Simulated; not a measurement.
# Cs2PdC2, r2SCAN: a self-consistent calculation at fixed positions

Program: an electronic-structure code (development build), plane waves with its own PAW datasets. The cell matches entry 1526416 of the Crystallography Open Database, at 1.010 times its volume per atom.

## Input

Lengths are in Å, energies in eV and positions fractional. Keys for the starting density, mixing and convergence are left out.

```yaml
crystal:
  lattice:
    - [2.82156, 4.887085, 0.0]
    - [-2.82156, 4.887085, 0.0]
    - [0.0, 0.0, 5.315988]
  atoms:
    - { symbol: Cs, position: [0.3333, 0.3334, 0.2736] }
    - { symbol: Cs, position: [0.6667, 0.6666, 0.7264] }
    - { symbol: Pd, position: [0.0, 0.0, 0.0] }
    - { symbol: C, position: [0.0, 0.0, 0.3811] }
    - { symbol: C, position: [0.0, 0.0, 0.6189] }
kpoints:
  mp_grid: { grid: [4, 4, 4], shift: [0.0, 0.0, 0.0] }
magnetization:
  spin_polarized: false
scf:
  occupations: { method: cold, width: 0.0151 }
  lower_state_search: "off"
hamiltonian:
  pseudopotentials: { kind: paw }
  xc: r2scan
basis:
  ecutwfc: 500
```

## Result

- Free energy: -18861.1929 eV per cell, -3772.2386 eV per atom (its zero depends on the PAW datasets)
- Energy extrapolated to zero smearing: -18861.1929 eV per cell
- Valence electrons: 44
- k-points at the start of the run: 24
- Spin: not polarised

Electrons near each atom are the smooth valence density's integral over a sphere (radii in Å: Cs 1.40, Pd 1.40, C 1.06). The spheres may overlap, only waves up to 11 Å⁻¹ are summed, and the values aren't ionic charges.

| Atom | Electrons |
|---|---|
| Cs 1 | 6.69 |
| Cs 2 | 6.69 |
| Pd 3 | 17.54 |
| C 4 | 4.26 |
| C 5 | 4.26 |

Long-wave Fourier components of the smooth valence density, as its integral over the cell times exp(-iG·r), in electrons:

| h k l | d, Å | Re | Im |
|---|---|---|---|
| 0 0 1 | 5.316 | 8.77 | 0.00 |
| 0 1 0 | 4.887 | 16.4 | 0.00 |
| 1 0 0 | 4.887 | 16.4 | 0.00 |
| 1 1 0 | 4.887 | 16.4 | 0.00 |
| 0 1 1 | 3.598 | 2.72 | 0.00 |
| 0 1 -1 | 3.598 | 16.8 | 0.00 |
| 1 0 1 | 3.598 | 2.72 | 0.00 |
| 1 0 -1 | 3.598 | 16.8 | 0.00 |
| 1 1 1 | 3.598 | 16.8 | 0.00 |
| 1 1 -1 | 3.598 | 2.72 | 0.00 |
| 1 2 0 | 2.822 | 20.5 | 0.00 |
| 1 -1 0 | 2.822 | 20.5 | 0.00 |
| 2 1 0 | 2.822 | 20.5 | 0.00 |
| 0 0 2 | 2.658 | 6.65 | 0.00 |

This state isn't known to be the ground state.
